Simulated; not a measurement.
# Y2Co4, r2SCAN: a self-consistent calculation at fixed positions

Program: an electronic-structure code (development build), plane waves with its own PAW datasets. The cell is strained, with displaced atoms. It was generated, and needn't be a real material.

## Input

Lengths are in Å, energies in eV and positions fractional. Keys for the starting density, mixing and convergence are left out.

```yaml
crystal:
  lattice:
    - [-0.010001, 3.687286, 3.72296]
    - [3.710236, -0.031987, 3.744947]
    - [3.673675, 3.67271, 0.004575]
  atoms:
    - { symbol: "Y", position: [0.994556, 0.017685, 0.021715] }
    - { symbol: "Y", position: [0.242133, 0.24092, 0.239162] }
    - { symbol: Co, position: [0.604948, 0.629358, 0.641726] }
    - { symbol: Co, position: [0.143859, 0.602817, 0.579881] }
    - { symbol: Co, position: [0.652916, 0.642493, 0.128473] }
    - { symbol: Co, position: [0.675438, 0.087647, 0.572894] }
kpoints:
  mp_grid: { grid: [4, 4, 4], shift: [0.5, 0.0, 0.0] }
magnetization:
  spin_polarized: false
scf:
  occupations: { method: fermi_dirac }
  lower_state_search: "off"
hamiltonian:
  pseudopotentials: { kind: paw }
  xc: r2scan
basis:
  ecutwfc: 500
```

## Result

- Free energy: -28243.8343 eV per cell, -4707.3057 eV per atom (its zero depends on the PAW datasets)
- Energy extrapolated to zero smearing: -28243.6770 eV per cell
- Valence electrons: 90
- k-points at the start of the run: 32
- Spin: not polarised

Electrons near each atom are the smooth valence density's integral over a sphere (radii in Å: Y 1.40, Co 1.39). The spheres may overlap, only waves up to 11 Å⁻¹ are summed, and the values aren't ionic charges.

| Atom | Electrons |
|---|---|
| Y 1 | 9.02 |
| Y 2 | 8.96 |
| Co 3 | 16.56 |
| Co 4 | 16.58 |
| Co 5 | 16.58 |
| Co 6 | 16.63 |

Long-wave Fourier components of the smooth valence density, as its integral over the cell times exp(-iG·r), in electrons:

| h k l | d, Å | Re | Im |
|---|---|---|---|
| 0 1 0 | 4.317 | -10.7 | 15.0 |
| 1 0 0 | 4.283 | -9.73 | 15.4 |
| 1 1 1 | 4.267 | -10.9 | -16.3 |
| 0 0 1 | 4.260 | -17.2 | 5.93 |
| 1 1 0 | 3.732 | -1.66 | -0.60 |
| 0 1 1 | 3.697 | -1.87 | -3.32 |
| 1 0 1 | 3.696 | 0.90 | -1.89 |
| 1 2 1 | 2.636 | 7.65 | -5.16 |
| 0 1 -1 | 2.632 | 8.73 | 1.43 |
| 1 -1 0 | 2.630 | 10.7 | 10.8 |
| 2 1 1 | 2.620 | 7.48 | -9.64 |
| 1 0 -1 | 2.617 | 7.07 | 2.68 |
| 1 1 2 | 2.597 | 5.14 | 17.4 |
| 1 2 0 | 2.256 | 19.6 | 14.8 |

This state isn't known to be the ground state.
